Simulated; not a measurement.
# Sn2Rh2Nb2, a composed functional: a self-consistent calculation at fixed positions

Program: an electronic-structure code (development build), plane waves with its own PAW datasets. The cell is a crystal's, with a point defect. It was generated, and needn't be a real material.

## Input

Lengths are in Å, energies in eV and positions fractional. Keys for the starting density, mixing and convergence are left out.

```yaml
crystal:
  lattice:
    - [-2.992011, 6.137185, 3.028649]
    - [3.057448, 0.018308, 3.057471]
    - [3.100344, 3.135054, -0.024589]
  atoms:
    - { symbol: Sn, position: [0.146805, 0.345853, 0.283948] }
    - { symbol: Sn, position: [0.573199, 0.902606, 0.173953] }
    - { symbol: Rh, position: [0.953797, 0.942285, 0.016464] }
    - { symbol: Nb, position: [0.49402, 0.457853, 0.040789] }
    - { symbol: Nb, position: [0.248656, 0.777325, 0.494708] }
    - { symbol: Rh, position: [0.755713, 0.278448, 0.521428] }
kpoints:
  mp_grid: { grid: [3, 5, 5], shift: [0.0, 0.5, 0.0] }
magnetization:
  spin_polarized: false
scf:
  occupations: { method: fermi_dirac, width: 0.0518 }
  lower_state_search: "off"
hamiltonian:
  pseudopotentials: { kind: paw }
  xc: { exchange: pbe, correlation: vwn5 }
basis:
  ecutwfc: 420
```

## Result

- Free energy: -34258.7173 eV per cell, -5709.7862 eV per atom (its zero depends on the PAW datasets)
- Energy extrapolated to zero smearing: -34258.6922 eV per cell
- Valence electrons: 88
- k-points at the start of the run: 38
- Spin: not polarised

Electrons near each atom are the smooth valence density's integral over a sphere (radii in Å: Sn 1.40, Rh 1.40, Nb 1.40). The spheres may overlap, only waves up to 11 Å⁻¹ are summed, and the values aren't ionic charges.

| Atom | Electrons |
|---|---|
| Sn 1 | 12.95 |
| Sn 2 | 13.32 |
| Rh 3 | 16.19 |
| Nb 4 | 11.92 |
| Nb 5 | 11.82 |
| Rh 6 | 16.31 |

Long-wave Fourier components of the smooth valence density, as the integral over the cell of the density times exp(-iG·r), in electrons:

| h k l | d, Å | Re | Im |
|---|---|---|---|
| 1 0 0 | 7.019 | 0.51 | 3.76 |
| 1 0 1 | 3.766 | -7.48 | 5.94 |
| 0 1 1 | 3.714 | 8.34 | 9.30 |
| 0 1 0 | 3.698 | 5.31 | -4.27 |
| 0 0 1 | 3.597 | 2.13 | -19.6 |
| 1 1 1 | 3.559 | -4.96 | 28.8 |
| 1 -1 0 | 3.531 | -1.51 | 11.0 |
| 2 0 0 | 3.510 | 1.15 | -8.11 |
| 2 0 1 | 3.096 | 23.7 | -1.81 |
| 1 1 0 | 3.062 | 16.4 | 3.64 |
| 1 -1 -1 | 3.062 | 18.7 | 5.31 |
| 1 0 -1 | 2.832 | 3.52 | -0.63 |
| 2 1 1 | 2.818 | 5.73 | -0.21 |
| 2 -1 0 | 2.796 | 11.3 | -5.82 |

This state isn't known to be the ground state.
